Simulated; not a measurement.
# TeLi2, a composed functional: a self-consistent calculation at fixed positions

Program: an electronic-structure code (development build), plane waves with its own PAW datasets. The cell is strained, with displaced atoms. It was generated, and needn't be a real material.

## Input

Lengths are in Å, energies in eV and positions fractional. Keys for the starting density, mixing and convergence are left out.

```yaml
crystal:
  lattice:
    - [0.018271, 3.28287, 3.272195]
    - [3.313248, -0.011095, 3.301562]
    - [3.311788, 3.310777, -0.009636]
  atoms:
    - { symbol: Te, position: [0.01004, 0.991133, 0.958741] }
    - { symbol: Li, position: [0.258389, 0.276871, 0.287982] }
    - { symbol: Li, position: [0.676897, 0.762505, 0.753238] }
kpoints:
  mp_grid: { grid: [3, 3, 3], shift: [0, 0, 0] }
magnetization:
  spin_polarized: false
scf:
  occupations: { method: methfessel_paxton, width: 0.1269 }
hamiltonian:
  pseudopotentials: { kind: paw }
  xc: { preset: r2scan0, exx: 0.274 }
basis:
  ecutwfc: 500
```

## Result

The hybrid ran on the mesh above. Its free energy and density were then corrected to a 5×5×5 mesh, by adding the change that an r2SCAN run showed between the two meshes.

- Free energy: -7408.5268 eV per cell, -2469.5089 eV per atom (its zero depends on the PAW datasets)
- Valence electrons: 22
- k-points at the start of the run: 14
- Spin: not polarised

Electrons near each atom are the smooth valence density's integral over a sphere (radii in Å: Te 1.40, Li 1.40). The spheres may overlap, only waves up to 11 Å⁻¹ are summed, and the values aren't ionic charges.

| Atom | Electrons |
|---|---|
| Te 1 | 14.27 |
| Li 2 | 2.63 |
| Li 3 | 2.64 |

Long-wave Fourier components of the smooth valence density, as the integral over the cell of the density times exp(-iG·r), in electrons:

| h k l | d, Å | Re | Im |
|---|---|---|---|
| 0 1 0 | 3.826 | 11.2 | 0.67 |
| 0 0 1 | 3.823 | 10.6 | 3.00 |
| 1 1 1 | 3.808 | 12.6 | 2.75 |
| 1 0 0 | 3.780 | 10.3 | -0.95 |
| 0 1 1 | 3.303 | 6.08 | 4.15 |
| 1 0 1 | 3.302 | 6.50 | 1.73 |
| 1 1 0 | 3.292 | 6.59 | -0.38 |
| 0 1 -1 | 2.345 | 10.3 | -1.44 |
| 1 1 2 | 2.341 | 9.09 | 3.02 |
| 1 2 1 | 2.339 | 9.77 | 1.67 |
| 1 -1 0 | 2.329 | 10.1 | 0.16 |
| 1 0 -1 | 2.325 | 9.73 | -1.21 |
| 2 1 1 | 2.317 | 9.50 | 1.69 |
| 1 0 2 | 1.999 | 6.65 | 2.50 |

This state isn't known to be the ground state.
